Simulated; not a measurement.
# CdZnSb2Au2, r2SCAN: a self-consistent calculation at fixed positions

Program: an electronic-structure code (development build), plane waves with its own PAW datasets. The cell is a crystal's, with a point defect. It was generated, and needn't be a real material.

## Input

Lengths are in Å, energies in eV and positions fractional. Keys for the starting density, mixing and convergence are left out.

```yaml
crystal:
  lattice:
    - [-3.080417, -0.09226, 3.096499]
    - [3.113906, 0.011538, 3.129987]
    - [0.103798, 6.257477, -0.080723]
  atoms:
    - { symbol: Cd, position: [0.998021, 0.995891, 0.479223] }
    - { symbol: Zn, position: [0.515977, 0.523015, 0.002154] }
    - { symbol: Sb, position: [0.000178, 0.998301, 0.001371] }
    - { symbol: Sb, position: [0.474329, 0.526748, 0.512386] }
    - { symbol: Au, position: [0.999919, 0.520825, 0.257165] }
    - { symbol: Au, position: [0.513989, 0.992809, 0.737006] }
kpoints:
  mp_grid: { grid: [4, 4, 3], shift: [0.5, 0.5, 0.0] }
magnetization:
  spin_polarized: false
scf:
  occupations: { method: fermi_dirac }
  lower_state_search: "off"
hamiltonian:
  pseudopotentials: { kind: paw }
  xc: r2scan
basis:
  ecutwfc: 500
```

## Result

- Free energy: -50918.4483 eV per cell, -8486.4081 eV per atom (its zero depends on the PAW datasets)
- Energy extrapolated to zero smearing: -50918.4247 eV per cell
- Valence electrons: 100
- k-points at the start of the run: 24
- Spin: not polarised

Electrons near each atom are the smooth valence density's integral over a sphere (radii in Å: Cd 1.40, Zn 1.40, Sb 1.40, Au 1.40). The spheres may overlap, only waves up to 11 Å⁻¹ are summed, and the values aren't ionic charges.

| Atom | Electrons |
|---|---|
| Cd 1 | 19.01 |
| Zn 2 | 11.20 |
| Sb 3 | 13.25 |
| Sb 4 | 13.37 |
| Au 5 | 18.24 |
| Au 6 | 18.23 |

Long-wave Fourier components of the smooth valence density, as its integral over the cell times exp(-iG·r), in electrons:

| h k l | d, Å | Re | Im |
|---|---|---|---|
| 0 0 1 | 6.253 | -9.06 | -1.63 |
| 0 1 0 | 4.415 | 6.76 | 6.51 |
| 1 0 0 | 4.365 | 6.61 | 0.70 |
| 1 0 -1 | 3.652 | -2.33 | 32.1 |
| 0 1 1 | 3.616 | -3.22 | 23.4 |
| 0 1 -1 | 3.598 | -5.39 | -24.8 |
| 1 0 1 | 3.511 | -4.42 | -26.8 |
| 0 0 2 | 3.127 | 16.1 | 0.87 |
| 1 1 0 | 3.112 | 16.3 | 0.53 |
| 1 -1 0 | 3.096 | 16.2 | 3.04 |
| 1 1 -1 | 2.816 | -4.48 | -1.19 |
| 1 -1 -1 | 2.812 | 0.40 | -1.10 |
| 1 1 1 | 2.758 | -2.36 | -3.67 |
| 1 -1 1 | 2.738 | -5.78 | -3.45 |

This state isn't known to be the ground state.
